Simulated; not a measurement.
# Ge2Zr2S2, CAM-B3LYP: a self-consistent calculation at fixed positions

Program: an electronic-structure code (development build), plane waves with its own PAW datasets. The cell matches entry 1538435 of the Crystallography Open Database, at 0.970 times its volume per atom.

## Input

Lengths are in Å, energies in eV and positions fractional. Keys for the starting density, mixing and convergence are left out.

```yaml
crystal:
  lattice:
    - [3.573833, 0.0, 0.0]
    - [0.0, 3.573833, 0.0]
    - [0.0, 0.0, 7.919853]
  atoms:
    - { symbol: Ge, position: [0.0, 0.0, 0.0] }
    - { symbol: Ge, position: [0.5, 0.5, 0.0] }
    - { symbol: Zr, position: [0.0, 0.5, 0.277] }
    - { symbol: Zr, position: [0.5, 0.0, 0.723] }
    - { symbol: S, position: [0.0, 0.5, 0.622] }
    - { symbol: S, position: [0.5, 0.0, 0.378] }
kpoints:
  mp_grid: { grid: [3, 3, 1], shift: [0, 0, 0] }
magnetization:
  spin_polarized: false
scf:
  occupations: { method: fermi_dirac }
hamiltonian:
  pseudopotentials: { kind: paw }
  xc: cam_b3lyp
basis:
  ecutwfc: 420
```

## Result

The hybrid ran on the mesh above. Its free energy and density were then corrected to a 5×5×3 mesh, by adding the change that a BLYP run showed between the two meshes.

- Free energy: -18831.3254 eV per cell, -3138.5542 eV per atom (its zero depends on the PAW datasets)
- Valence electrons: 64
- k-points at the start of the run: 3
- Spin: not polarised

Electrons near each atom are the smooth valence density's integral over a sphere (radii in Å: Ge 1.40, Zr 1.40, S 1.32). The spheres may overlap, only waves up to 11 Å⁻¹ are summed, and the values aren't ionic charges.

| Atom | Electrons |
|---|---|
| Ge 1 | 13.40 |
| Ge 2 | 13.40 |
| Zr 3 | 9.98 |
| Zr 4 | 9.98 |
| S 5 | 5.58 |
| S 6 | 5.58 |

Long-wave Fourier components of the smooth valence density, as its integral over the cell times exp(-iG·r), in electrons:

| h k l | d, Å | Re | Im |
|---|---|---|---|
| 0 0 1 | 7.920 | 15.0 | 0.00 |
| 0 0 2 | 3.960 | 8.01 | 0.00 |
| 0 1 1 | 3.257 | 0.00 | 8.44 |
| 0 1 -1 | 3.257 | 0.00 | -8.44 |
| 1 0 1 | 3.257 | 0.00 | -8.44 |
| 1 0 -1 | 3.257 | 0.00 | 8.44 |
| 0 1 2 | 2.653 | 0.00 | 0.99 |
| 0 1 -2 | 2.653 | 0.00 | -0.99 |
| 1 0 2 | 2.653 | 0.00 | -0.99 |
| 1 0 -2 | 2.653 | 0.00 | 0.99 |
| 0 0 3 | 2.640 | 25.3 | 0.00 |
| 1 1 0 | 2.527 | 4.36 | 0.00 |
| 1 -1 0 | 2.527 | 4.36 | 0.00 |
| 1 1 1 | 2.408 | 20.8 | 0.00 |

This state isn't known to be the ground state.
